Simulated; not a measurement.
# Br2N2C2, a composed functional: a self-consistent calculation at fixed positions

Program: an electronic-structure code (development build), plane waves with its own PAW datasets. The cell is a known structure type with other elements put in, at an estimated volume. It was generated, and needn't be a real material.

## Input

Lengths are in Å, energies in eV and positions fractional. Keys for the starting density, mixing and convergence are left out.

```yaml
crystal:
  lattice:
    - [3.294008, 0.0, 0.0]
    - [0.0, 3.668637, 0.0]
    - [0.0, 0.0, 8.071503]
  atoms:
    - { symbol: Br, position: [0.25, 0.25, 0.16758] }
    - { symbol: Br, position: [0.75, 0.75, 0.83242] }
    - { symbol: "N", position: [0.75, 0.75, 0.4679] }
    - { symbol: "N", position: [0.25, 0.25, 0.5321] }
    - { symbol: C, position: [0.75, 0.25, 0.39341] }
    - { symbol: C, position: [0.25, 0.75, 0.60659] }
kpoints:
  mp_grid: { grid: [6, 5, 3], shift: [0.5, 0.5, 0.0] }
magnetization:
  spin_polarized: false
scf:
  occupations: { method: cold, width: 0.0409 }
  lower_state_search: "off"
hamiltonian:
  pseudopotentials: { kind: paw }
  xc: { exchange: r2scan, correlation: pbe }
basis:
  ecutwfc: 500
```

## Result

- Free energy: -6842.4484 eV per cell, -1140.4081 eV per atom (its zero depends on the PAW datasets)
- Energy extrapolated to zero smearing: -6842.4487 eV per cell
- Valence electrons: 32
- k-points at the start of the run: 18
- Spin: not polarised

Electrons near each atom are the smooth valence density's integral over a sphere (radii in Å: Br 1.40, N 1.02, C 1.06). The spheres may overlap, only waves up to 11 Å⁻¹ are summed, and the values aren't ionic charges.

| Atom | Electrons |
|---|---|
| Br 1 | 5.94 |
| Br 2 | 5.94 |
| N 3 | 4.44 |
| N 4 | 4.44 |
| C 5 | 3.14 |
| C 6 | 3.14 |

Long-wave Fourier components of the smooth valence density, as its integral over the cell times exp(-iG·r), in electrons:

| h k l | d, Å | Re | Im |
|---|---|---|---|
| 0 0 1 | 8.072 | -8.70 | 0.00 |
| 0 0 2 | 4.036 | 3.97 | 0.00 |
| 0 1 1 | 3.340 | -7.21 | 0.00 |
| 0 1 -1 | 3.340 | 7.21 | 0.00 |
| 1 0 1 | 3.050 | -1.18 | 0.00 |
| 1 0 -1 | 3.050 | 1.18 | 0.00 |
| 0 1 2 | 2.715 | -2.57 | 0.00 |
| 0 1 -2 | 2.715 | 2.57 | 0.00 |
| 0 0 3 | 2.691 | -7.80 | 0.00 |
| 1 0 2 | 2.552 | -8.85 | 0.00 |
| 1 0 -2 | 2.552 | 8.85 | 0.00 |
| 1 1 0 | 2.451 | -5.62 | 0.00 |
| 1 -1 0 | 2.451 | 5.62 | 0.00 |
| 1 1 1 | 2.345 | 1.18 | 0.00 |

This state isn't known to be the ground state.
